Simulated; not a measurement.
# Nd4Si4Mg2, PBE: a self-consistent calculation at fixed positions

Program: an electronic-structure code (development build), plane waves with its own PAW datasets. The cell is a known structure type with other elements put in, then strained and with its atoms displaced. It was generated, and needn't be a real material.

## Input

Lengths are in Å, energies in eV and positions fractional. Keys for the starting density, mixing and convergence are left out.

```yaml
crystal:
  lattice:
    - [7.153094, -0.127233, -0.050097]
    - [-0.127233, 6.967542, -0.032028]
    - [-0.029506, -0.018864, 4.276611]
  atoms:
    - { symbol: Nd, position: [0.208543, 0.687161, 0.574415] }
    - { symbol: Nd, position: [0.317282, 0.20378, 0.490284] }
    - { symbol: Nd, position: [0.832007, 0.327603, 0.523744] }
    - { symbol: Nd, position: [0.659601, 0.801977, 0.593752] }
    - { symbol: Si, position: [0.346435, 0.838665, 0.043172] }
    - { symbol: Si, position: [0.10481, 0.391597, 0.969235] }
    - { symbol: Si, position: [0.63391, 0.114201, 0.033471] }
    - { symbol: Si, position: [0.832325, 0.625425, 0.971804] }
    - { symbol: Mg, position: [0.028044, 0.970111, 0.025979] }
    - { symbol: Mg, position: [0.489658, 0.538345, 0.029214] }
kpoints:
  mp_grid: { grid: [3, 3, 4], shift: [0.5, 0.5, 0.0] }
magnetization:
  spin_polarized: false
scf:
  occupations: { method: fermi_dirac }
  lower_state_search: "off"
hamiltonian:
  pseudopotentials: { kind: paw }
  xc: pbe
basis:
  ecutwfc: 420
```

## Result

- Free energy: -35710.6756 eV per cell, -3571.0676 eV per atom (its zero depends on the PAW datasets)
- Energy extrapolated to zero smearing: -35709.6227 eV per cell
- Valence electrons: 92
- k-points at the start of the run: 19
- Spin: not polarised

Electrons near each atom are the smooth valence density's integral over a sphere (radii in Å: Nd 1.40, Si 1.40, Mg 1.40). The spheres may overlap, only waves up to 11 Å⁻¹ are summed, and the values aren't ionic charges.

| Atom | Electrons |
|---|---|
| Nd 1 | 11.87 |
| Nd 2 | 11.57 |
| Nd 3 | 11.65 |
| Nd 4 | 11.80 |
| Si 5 | 3.74 |
| Si 6 | 3.44 |
| Si 7 | 3.25 |
| Si 8 | 3.63 |
| Mg 9 | 9.08 |
| Mg 10 | 9.32 |

Long-wave Fourier components of the smooth valence density, as its integral over the cell times exp(-iG·r), in electrons:

| h k l | d, Å | Re | Im |
|---|---|---|---|
| 1 0 0 | 7.149 | -2.36 | -3.60 |
| 0 1 0 | 6.964 | -3.51 | 5.20 |
| 1 -1 0 | 5.081 | 4.69 | 3.07 |
| 1 1 0 | 4.901 | 6.48 | -5.44 |
| 0 0 1 | 4.276 | -9.80 | 7.33 |
| 1 0 -1 | 3.693 | 3.49 | -0.19 |
| 0 1 -1 | 3.659 | 8.32 | 7.12 |
| 1 0 1 | 3.647 | -1.15 | 0.65 |
| 0 1 1 | 3.629 | -4.64 | 3.90 |
| 2 0 0 | 3.575 | -6.20 | -0.36 |
| 0 2 0 | 3.482 | -8.97 | 0.48 |
| 1 -1 -1 | 3.277 | 19.4 | 2.66 |
| 1 -1 1 | 3.267 | 11.6 | -4.98 |
| 1 1 -1 | 3.248 | 16.5 | 4.63 |

This state isn't known to be the ground state.
